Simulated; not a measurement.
# KTbSe2, PBE +U: a self-consistent calculation at fixed positions

Program: an electronic-structure code (development build), plane waves with its own PAW datasets. The cell is a known structure type with other elements put in, then strained and with its atoms displaced. It was generated, and needn't be a real material.

## Input

Lengths are in Å, energies in eV and positions fractional. Keys for the starting density, mixing and convergence are left out.

```yaml
crystal:
  lattice:
    - [4.230557, 0.005581, -0.030514]
    - [-2.110445, 3.625183, 0.05426]
    - [-2.168599, 1.28761, 7.543018]
  atoms:
    - { symbol: K, position: [0.069321, 0.107369, 0.0339] }
    - { symbol: Tb, position: [0.477378, 0.446414, 0.517695] }
    - { symbol: Se, position: [0.252165, 0.768415, 0.758939] }
    - { symbol: Se, position: [0.769654, 0.150083, 0.330648] }
kpoints:
  mp_grid: { grid: [5, 5, 3], shift: [0.0, 0.0, 0.0] }
magnetization:
  spin_polarized: false
scf:
  occupations: { method: gaussian, width: 0.0251 }
hamiltonian:
  pseudopotentials: { kind: paw }
  xc: pbe
  hubbard: { projectors: atomic, sites: [{ species: Tb, l: f, u_eff: 6.67 }] }
basis:
  ecutwfc: 420
```

## Result

- Free energy: -22419.1456 eV per cell, -5604.7864 eV per atom (its zero depends on the PAW datasets)
- Energy extrapolated to zero smearing: -22419.1456 eV per cell
- Valence electrons: 60
- k-points at the start of the run: 38
- Spin: not polarised

Electrons near each atom are the smooth valence density's integral over a sphere (radii in Å: K 1.40, Tb 1.40, Se 1.40). The spheres may overlap, only waves up to 11 Å⁻¹ are summed, and the values aren't ionic charges.

| Atom | Electrons |
|---|---|
| K 1 | 7.89 |
| Tb 2 | 16.68 |
| Se 3 | 15.09 |
| Se 4 | 15.20 |

Eigenvalues of the Hubbard occupation matrices (for one spin):

- Tb 2 4f: 0.00 0.02 0.06 1.00 1.00 1.00 1.00

Long-wave Fourier components of the smooth valence density, as the integral over the cell of the density times exp(-iG·r), in electrons:

| h k l | d, Å | Re | Im |
|---|---|---|---|
| 0 0 1 | 7.513 | -15.6 | 2.15 |
| 0 0 2 | 3.756 | -0.54 | 6.57 |
| 1 -1 -1 | 3.616 | -12.6 | 3.85 |
| 1 0 0 | 3.611 | -6.19 | -4.40 |
| 0 1 0 | 3.569 | 0.96 | -5.66 |
| 1 0 -1 | 3.482 | -5.21 | -3.05 |
| 0 1 1 | 3.475 | -7.72 | -0.98 |
| 1 -1 0 | 3.449 | -2.63 | 5.82 |
| 1 -1 -2 | 3.096 | 37.6 | 8.81 |
| 1 0 1 | 3.066 | 35.8 | -10.1 |
| 0 1 -1 | 3.021 | 30.5 | 12.0 |
| 0 1 2 | 2.856 | -7.20 | -6.10 |
| 1 0 -2 | 2.843 | 1.70 | -0.13 |
| 1 -1 1 | 2.805 | 4.77 | -3.82 |

This state isn't known to be the ground state. Spin polarisation was switched off, and a magnetic state may lie much lower.
